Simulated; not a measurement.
# Pb3Br6, PBE: a self-consistent calculation at fixed positions

Program: an electronic-structure code (development build), plane waves with its own PAW datasets. The cell is a known structure type with other elements put in, at an estimated volume. It was generated, and needn't be a real material.

## Input

Lengths are in Å, energies in eV and positions fractional. Keys for the starting density, mixing and convergence are left out.

```yaml
crystal:
  lattice:
    - [4.180416, 0.0, 0.0]
    - [-2.090208, 3.620349, 0.0]
    - [0.0, 0.0, 19.206797]
  atoms:
    - { symbol: Pb, position: [0.0, 0.0, 0.0] }
    - { symbol: Pb, position: [0.0, 0.0, 0.33333] }
    - { symbol: Pb, position: [0.66667, 0.33333, 0.66667] }
    - { symbol: Br, position: [0.0, 0.0, 0.579] }
    - { symbol: Br, position: [0.33333, 0.66667, 0.088] }
    - { symbol: Br, position: [0.66667, 0.33333, 0.912] }
    - { symbol: Br, position: [0.33333, 0.66667, 0.755] }
    - { symbol: Br, position: [0.66667, 0.33333, 0.245] }
    - { symbol: Br, position: [0.33333, 0.66667, 0.421] }
kpoints:
  mp_grid: { grid: [5, 5, 1], shift: [0.0, 0.0, 0.0] }
magnetization:
  spin_polarized: false
scf:
  occupations: { method: fermi_dirac }
  lower_state_search: "off"
hamiltonian:
  pseudopotentials: { kind: paw }
  xc: pbe
basis:
  ecutwfc: 420
```

## Result

- Free energy: -52425.9673 eV per cell, -5825.1075 eV per atom (its zero depends on the PAW datasets)
- Energy extrapolated to zero smearing: -52425.9673 eV per cell
- Valence electrons: 84
- k-points at the start of the run: 5
- Spin: not polarised

Electrons near each atom are the smooth valence density's integral over a sphere (radii in Å: Pb 1.40, Br 1.40). The spheres may overlap, only waves up to 11 Å⁻¹ are summed, and the values aren't ionic charges.

| Atom | Electrons |
|---|---|
| Pb 1 | 11.89 |
| Pb 2 | 11.89 |
| Pb 3 | 11.89 |
| Br 4 | 6.08 |
| Br 5 | 6.08 |
| Br 6 | 6.08 |
| Br 7 | 6.08 |
| Br 8 | 6.08 |
| Br 9 | 6.08 |

Long-wave Fourier components of the smooth valence density, as the integral over the cell of the density times exp(-iG·r), in electrons:

| h k l | d, Å | Re | Im |
|---|---|---|---|
| 0 0 1 | 19.207 | 0.04 | 0.00 |
| 0 0 2 | 9.603 | -0.05 | 0.00 |
| 0 0 3 | 6.402 | 32.2 | 0.00 |
| 0 0 4 | 4.802 | -0.08 | 0.00 |
| 0 0 5 | 3.841 | 0.13 | 0.00 |
| 1 0 0 | 3.620 | 7.42 | 4.29 |
| 1 -1 0 | 3.620 | 7.42 | -4.29 |
| 0 1 0 | 3.620 | 7.42 | -4.29 |
| 0 1 1 | 3.558 | 6.51 | -7.66 |
| 0 1 -1 | 3.558 | -3.40 | 9.47 |
| 1 0 1 | 3.558 | -3.40 | -9.47 |
| 1 0 -1 | 3.558 | 6.51 | 7.66 |
| 1 -1 1 | 3.558 | 6.51 | -7.66 |
| 1 -1 -1 | 3.558 | -3.40 | 9.47 |

This state isn't known to be the ground state.
